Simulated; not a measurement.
# O3, a composed functional: a self-consistent calculation at fixed positions

Program: an electronic-structure code (development build), plane waves with its own PAW datasets. The system is an isolated atom, molecule or cluster in a periodic box.

## Input

Lengths are in Å, energies in eV and positions fractional. Keys for the starting density, mixing and convergence are left out.

```yaml
crystal:
  lattice:
    - [8.532058, 0.0, 0.0]
    - [0.0, 8.811358, 0.0]
    - [0.0, 0.0, 8.964297]
  atoms:
    - { symbol: O, position: [0.417468922, 0.433084056, 0.444879612], spin: 1.0 }
    - { symbol: O, position: [0.552426256, 0.504150021, 0.435183946] }
    - { symbol: O, position: [0.582531078, 0.566915944, 0.564816054], spin: 1.0 }
kpoints:
  mp_grid: { grid: [1, 1, 1], shift: [0.0, 0.0, 0.0] }
magnetization:
  spin_polarized: true
scf:
  occupations: { method: fermi_dirac }
hamiltonian:
  pseudopotentials: { kind: paw }
  xc: { exchange: slater, correlation: vwn5 }
basis:
  ecutwfc: 420
```

## Result

- Free energy: -1656.0541 eV per cell, -552.0180 eV per atom (its zero depends on the PAW datasets)
- Energy extrapolated to zero smearing: -1656.0490 eV per cell
- Valence electrons: 18
- k-points at the start of the run: 1
- Spin: collinear, with every site's spin moment under 0.01 μB

Electrons near each atom are the smooth valence density's integral over a sphere (radii in Å: O 0.95). The spheres may overlap, only waves up to 11 Å⁻¹ are summed, and the values aren't ionic charges.

| Atom | Electrons |
|---|---|
| O 1 | 5.67 |
| O 2 | 5.96 |
| O 3 | 5.67 |

Long-wave Fourier components of the smooth valence density, as its integral over the cell times exp(-iG·r), in electrons:

| h k l | d, Å | Re | Im |
|---|---|---|---|
| 0 0 1 | 8.964 | -15.9 | -1.86 |
| 0 1 0 | 8.811 | -16.2 | 0.14 |
| 1 0 0 | 8.532 | -15.3 | 1.78 |
| 0 1 1 | 6.284 | 12.7 | 1.71 |
| 0 1 -1 | 6.284 | 16.0 | -1.90 |
| 1 0 1 | 6.180 | 12.2 | 0.19 |
| 1 0 -1 | 6.180 | 14.9 | -3.23 |
| 1 1 0 | 6.129 | 11.5 | -1.81 |
| 1 -1 0 | 6.129 | 16.2 | -1.59 |
| 1 1 1 | 5.060 | -7.68 | -0.17 |
| 1 1 -1 | 5.060 | -12.6 | 3.21 |
| 1 -1 1 | 5.060 | -14.6 | -0.24 |
| 1 -1 -1 | 5.060 | -14.1 | 3.01 |
| 0 0 2 | 4.482 | 10.8 | 3.07 |

This state isn't known to be the ground state.
